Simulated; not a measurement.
# Hf4Os2, a composed functional: a self-consistent calculation at fixed positions

Program: an electronic-structure code (development build), plane waves with its own PAW datasets. The cell is a known structure type with other elements put in, at an estimated volume. It was generated, and needn't be a real material.

## Input

Lengths are in Å, energies in eV and positions fractional. Keys for the starting density, mixing and convergence are left out.

```yaml
crystal:
  lattice:
    - [0.0, 0.0, 5.57073415]
    - [3.44224817, -3.44224817, 2.78536757]
    - [3.44224817, 3.44224817, -2.78536757]
  atoms:
    - { symbol: Hf, position: [0.6629, 0.5, 0.8258] }
    - { symbol: Hf, position: [0.1629, 0.1742, 0.5] }
    - { symbol: Hf, position: [0.3371, 0.5, 0.1742] }
    - { symbol: Hf, position: [0.8371, 0.8258, 0.5] }
    - { symbol: Os, position: [0.25, 0.0, 0.0] }
    - { symbol: Os, position: [0.75, 0.0, 0.0] }
kpoints:
  mp_grid: { grid: [4, 4, 4], shift: [0.0, 0.0, 0.0] }
magnetization:
  spin_polarized: false
scf:
  occupations: { method: fermi_dirac }
  lower_state_search: "off"
hamiltonian:
  pseudopotentials: { kind: paw }
  xc:
    exchange: { pbe: { weight: 1.0, kappa: 0.748, mu: 0.1534 } }
    correlation: { pbe: { weight: 1.0, beta: 0.0733 } }
basis:
  ecutwfc: 420
```

## Result

- Free energy: -85049.6787 eV per cell, -14174.9464 eV per atom (its zero depends on the PAW datasets)
- Energy extrapolated to zero smearing: -85049.5385 eV per cell
- Valence electrons: 136
- k-points at the start of the run: 13
- Spin: not polarised

Electrons near each atom are the smooth valence density's integral over a sphere (radii in Å: Hf 1.40, Os 1.40). The spheres may overlap, only waves up to 11 Å⁻¹ are summed, and the values aren't ionic charges.

| Atom | Electrons |
|---|---|
| Hf 1 | 23.83 |
| Hf 2 | 23.83 |
| Hf 3 | 23.83 |
| Hf 4 | 23.83 |
| Os 5 | 14.82 |
| Os 6 | 14.82 |

Long-wave Fourier components of the smooth valence density, as the integral over the cell of the density times exp(-iG·r), in electrons:

| h k l | d, Å | Re | Im |
|---|---|---|---|
| 0 0 1 | 4.868 | 1.91 | 0.00 |
| 0 1 0 | 4.868 | 1.91 | 0.00 |
| 0 1 1 | 3.442 | -13.9 | 0.00 |
| 0 1 -1 | 3.442 | -13.9 | 0.00 |
| 2 1 -1 | 2.785 | 49.0 | 0.00 |
| 1 1 -2 | 2.695 | -48.7 | 0.00 |
| 1 2 -1 | 2.695 | 48.7 | 0.00 |
| 1 0 1 | 2.695 | -48.7 | 0.00 |
| 1 0 -2 | 2.695 | 48.7 | 0.00 |
| 1 1 1 | 2.695 | 48.7 | 0.00 |
| 1 2 0 | 2.695 | -48.7 | 0.00 |
| 1 -1 0 | 2.695 | 48.7 | 0.00 |
| 1 -1 -1 | 2.695 | -48.7 | 0.00 |
| 0 0 2 | 2.434 | 26.2 | 0.00 |

This state isn't known to be the ground state.
